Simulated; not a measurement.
# NiO2, r2SCAN with spin-orbit coupling: a self-consistent calculation at fixed positions

Program: an electronic-structure code (development build), plane waves with its own PAW datasets. The cell is a known structure type with other elements put in, then strained and with its atoms displaced. It was generated, and needn't be a real material.

## Input

Lengths are in Å, energies in eV and positions fractional. Keys for the starting density, mixing and convergence are left out.

```yaml
crystal:
  lattice:
    - [-9.6e-05, 2.29814, 2.335993]
    - [2.180327, 0.088273, 2.247623]
    - [2.225341, 2.254785, 0.043259]
  atoms:
    - { symbol: Ni, position: [0.004738, 0.042165, 0.983674], spin: 2, spin_axis: [-3.0e-05, 0.70131, 0.71286] }
    - { symbol: O, position: [0.243293, 0.262821, 0.277758] }
    - { symbol: O, position: [0.796065, 0.738175, 0.747038] }
kpoints:
  mp_grid: { grid: [7, 7, 7], shift: [0.5, 0.5, 0.0] }
magnetization:
  noncollinear: true
  spin_orbit: true
scf:
  occupations: { method: gaussian, width: 0.1107 }
hamiltonian:
  pseudopotentials: { kind: paw_fr }
  xc: r2scan
basis:
  ecutwfc: 500
```

## Result

- Free energy: -6975.9321 eV per cell, -2325.3107 eV per atom (its zero depends on the PAW datasets)
- Energy extrapolated to zero smearing: -6975.9267 eV per cell
- Valence electrons: 30
- k-points at the start of the run: 343
- Spin: spinor wavefunctions
- Total spin moment of the cell: about (0.0, 1.1, 1.1) μB

Electrons near each atom are the smooth valence density's integral over a sphere (radii in Å: Ni 1.38, O 0.95). The spheres may overlap, only waves up to 11 Å⁻¹ are summed, and the values aren't ionic charges. The spin moments are the program's own, under a smooth weight round each atom that overlaps its neighbours', so an atom can show some of a neighbour's spin and they needn't add up to the total.

| Atom | Electrons | Spin moment (x, y, z), μB |
|---|---|---|
| Ni 1 | 19.31 | 0.00, 0.73, 0.74 |
| O 2 | 5.73 | 0.00, 0.32, 0.33 |
| O 3 | 5.77 | 0.00, 0.34, 0.35 |

Long-wave Fourier components of the smooth valence density, as its integral over the cell times exp(-iG·r), in electrons:

| h k l | d, Å | Re | Im |
|---|---|---|---|
| 1 1 1 | 2.629 | 12.4 | -2.41 |
| 1 0 0 | 2.628 | 13.8 | -0.54 |
| 0 0 1 | 2.564 | 11.6 | 1.31 |
| 0 1 0 | 2.495 | 11.2 | -3.16 |
| 1 1 0 | 2.267 | 4.03 | -2.46 |
| 1 0 1 | 2.229 | 4.55 | 2.21 |
| 0 1 1 | 2.202 | 4.39 | -1.27 |
| 2 1 1 | 1.638 | 12.4 | -3.27 |
| 1 0 -1 | 1.597 | 12.3 | -1.29 |
| 1 1 2 | 1.583 | 12.2 | -1.88 |
| 1 2 1 | 1.563 | 11.3 | -4.46 |
| 1 -1 0 | 1.550 | 11.7 | 1.44 |
| 0 1 -1 | 1.545 | 11.5 | -2.65 |
| 2 1 0 | 1.389 | 5.92 | -2.05 |

This state isn't known to be the ground state.
